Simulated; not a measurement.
# In4As4Ca2, r2SCAN: a self-consistent calculation at fixed positions

Program: an electronic-structure code (development build), plane waves with its own PAW datasets. The cell is strained, with displaced atoms. It was generated, and needn't be a real material.

## Input

Lengths are in Å, energies in eV and positions fractional. Keys for the starting density, mixing and convergence are left out.

```yaml
crystal:
  lattice:
    - [4.183824, -0.04055, 0.006811]
    - [-2.12703, 3.703022, -0.036773]
    - [0.029105, -0.164641, 18.113013]
  atoms:
    - { symbol: In, position: [0.3029, 0.64131, 0.161639] }
    - { symbol: In, position: [0.619936, 0.303551, 0.669268] }
    - { symbol: In, position: [0.311689, 0.583286, 0.33136] }
    - { symbol: In, position: [0.632017, 0.350789, 0.819131] }
    - { symbol: As, position: [0.352908, 0.708497, 0.59112] }
    - { symbol: As, position: [0.729608, 0.25652, 0.098158] }
    - { symbol: As, position: [0.388714, 0.631404, 0.907539] }
    - { symbol: As, position: [0.587572, 0.240949, 0.400532] }
    - { symbol: Ca, position: [0.994565, 0.984934, 0.992107] }
    - { symbol: Ca, position: [0.953901, 0.018789, 0.499637] }
kpoints:
  mp_grid: { grid: [5, 5, 1], shift: [0.5, 0.0, 0.5] }
magnetization:
  spin_polarized: false
scf:
  occupations: { method: fermi_dirac }
  lower_state_search: "off"
hamiltonian:
  pseudopotentials: { kind: paw }
  xc: r2scan
basis:
  ecutwfc: 500
```

## Result

- Free energy: -45554.5621 eV per cell, -4555.4562 eV per atom (its zero depends on the PAW datasets)
- Energy extrapolated to zero smearing: -45554.5596 eV per cell
- Valence electrons: 132
- k-points at the start of the run: 13
- Spin: not polarised

Electrons near each atom are the smooth valence density's integral over a sphere (radii in Å: In 1.40, As 1.40, Ca 1.40). The spheres may overlap, only waves up to 11 Å⁻¹ are summed, and the values aren't ionic charges.

| Atom | Electrons |
|---|---|
| In 1 | 11.49 |
| In 2 | 11.41 |
| In 3 | 11.38 |
| In 4 | 11.41 |
| As 5 | 14.16 |
| As 6 | 14.29 |
| As 7 | 14.20 |
| As 8 | 14.19 |
| Ca 9 | 8.51 |
| Ca 10 | 8.47 |

Long-wave Fourier components of the smooth valence density, as its integral over the cell times exp(-iG·r), in electrons:

| h k l | d, Å | Re | Im |
|---|---|---|---|
| 0 0 1 | 18.111 | -0.35 | 0.11 |
| 0 0 2 | 9.055 | 13.2 | -0.40 |
| 0 0 3 | 6.037 | 0.32 | -2.05 |
| 0 0 4 | 4.528 | -38.3 | -0.85 |
| 0 1 0 | 3.682 | -19.0 | -7.81 |
| 1 -1 0 | 3.668 | -23.0 | 10.9 |
| 0 0 5 | 3.622 | 0.15 | 9.64 |
| 0 1 -1 | 3.621 | -4.18 | 3.01 |
| 1 0 0 | 3.608 | -32.4 | -0.92 |
| 1 -1 1 | 3.603 | 13.1 | 12.4 |
| 0 1 1 | 3.595 | -5.48 | -0.08 |
| 1 -1 -1 | 3.587 | -8.72 | -2.27 |
| 1 0 -1 | 3.542 | 12.2 | 10.9 |
| 1 0 1 | 3.534 | -0.03 | -3.46 |

This state isn't known to be the ground state.
